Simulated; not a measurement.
# Sm3NIn, r2SCAN: a self-consistent calculation at fixed positions

Program: an electronic-structure code (development build), plane waves with its own PAW datasets. The cell is strained, with displaced atoms. It was generated, and needn't be a real material.

## Input

Lengths are in Å, energies in eV and positions fractional. Keys for the starting density, mixing and convergence are left out.

```yaml
crystal:
  lattice:
    - [4.881411, 0.081562, 0.114064]
    - [0.081562, 4.898967, 0.118139]
    - [0.114064, 0.118139, 4.929056]
  atoms:
    - { symbol: Sm, position: [0.528175, 0.479048, 0.978094], spin: 5.0 }
    - { symbol: Sm, position: [0.950974, 0.541853, 0.477898], spin: 5.0 }
    - { symbol: Sm, position: [0.475947, 0.003747, 0.529625], spin: 5.0 }
    - { symbol: "N", position: [0.454525, 0.520927, 0.53292] }
    - { symbol: In, position: [0.007313, 0.992522, 0.978994] }
kpoints:
  mp_grid: { grid: [4, 4, 4], shift: [0.0, 0.0, 0.5] }
magnetization:
  spin_polarized: true
scf:
  occupations: { method: fermi_dirac }
hamiltonian:
  pseudopotentials: { kind: paw }
  xc: r2scan
basis:
  ecutwfc: 500
```

## Result

- Free energy: -30775.1984 eV per cell, -6155.0397 eV per atom (its zero depends on the PAW datasets)
- Energy extrapolated to zero smearing: -30775.0593 eV per cell
- Valence electrons: 66
- k-points at the start of the run: 32
- Spin: collinear
- Total spin moment of the cell: about 17.0 μB

Electrons near each atom are the smooth valence density's integral over a sphere (radii in Å: Sm 1.40, N 1.02, In 1.40). The spheres may overlap, only waves up to 11 Å⁻¹ are summed, and the values aren't ionic charges. The spin moments are the program's own, from other spheres that don't overlap.

| Atom | Electrons | Spin moment, μB |
|---|---|---|
| Sm 1 | 13.87 | 5.27 |
| Sm 2 | 13.82 | 5.37 |
| Sm 3 | 13.83 | 5.33 |
| N 4 | 4.91 | -0.26 |
| In 5 | 11.59 | -0.05 |

Long-wave Fourier components of the smooth valence density, as the integral over the cell of the density times exp(-iG·r), in electrons:

| h k l | d, Å | Re | Im |
|---|---|---|---|
| 0 0 1 | 4.921 | -6.05 | 4.60 |
| 0 1 0 | 4.893 | -5.71 | 2.39 |
| 1 0 0 | 4.876 | -6.32 | 2.29 |
| 0 1 1 | 3.554 | 2.77 | -1.62 |
| 1 0 1 | 3.545 | 3.56 | -3.26 |
| 1 1 0 | 3.510 | 2.65 | -1.57 |
| 1 -1 0 | 3.400 | 3.46 | -9.06 |
| 0 1 -1 | 3.391 | 1.89 | -5.67 |
| 1 0 -1 | 3.388 | 2.07 | 4.88 |
| 1 1 1 | 2.951 | 29.3 | 3.04 |
| 1 -1 -1 | 2.799 | 26.4 | -0.78 |
| 1 -1 1 | 2.796 | 26.0 | 3.40 |
| 1 1 -1 | 2.772 | 27.4 | -1.82 |
| 0 0 2 | 2.461 | 28.6 | 1.65 |

A later search on this cell and these settings reached a state 9.7 meV per atom lower, so the state above isn't the ground state. An open f shell has many self-consistent states, and a run often ends in a higher one.
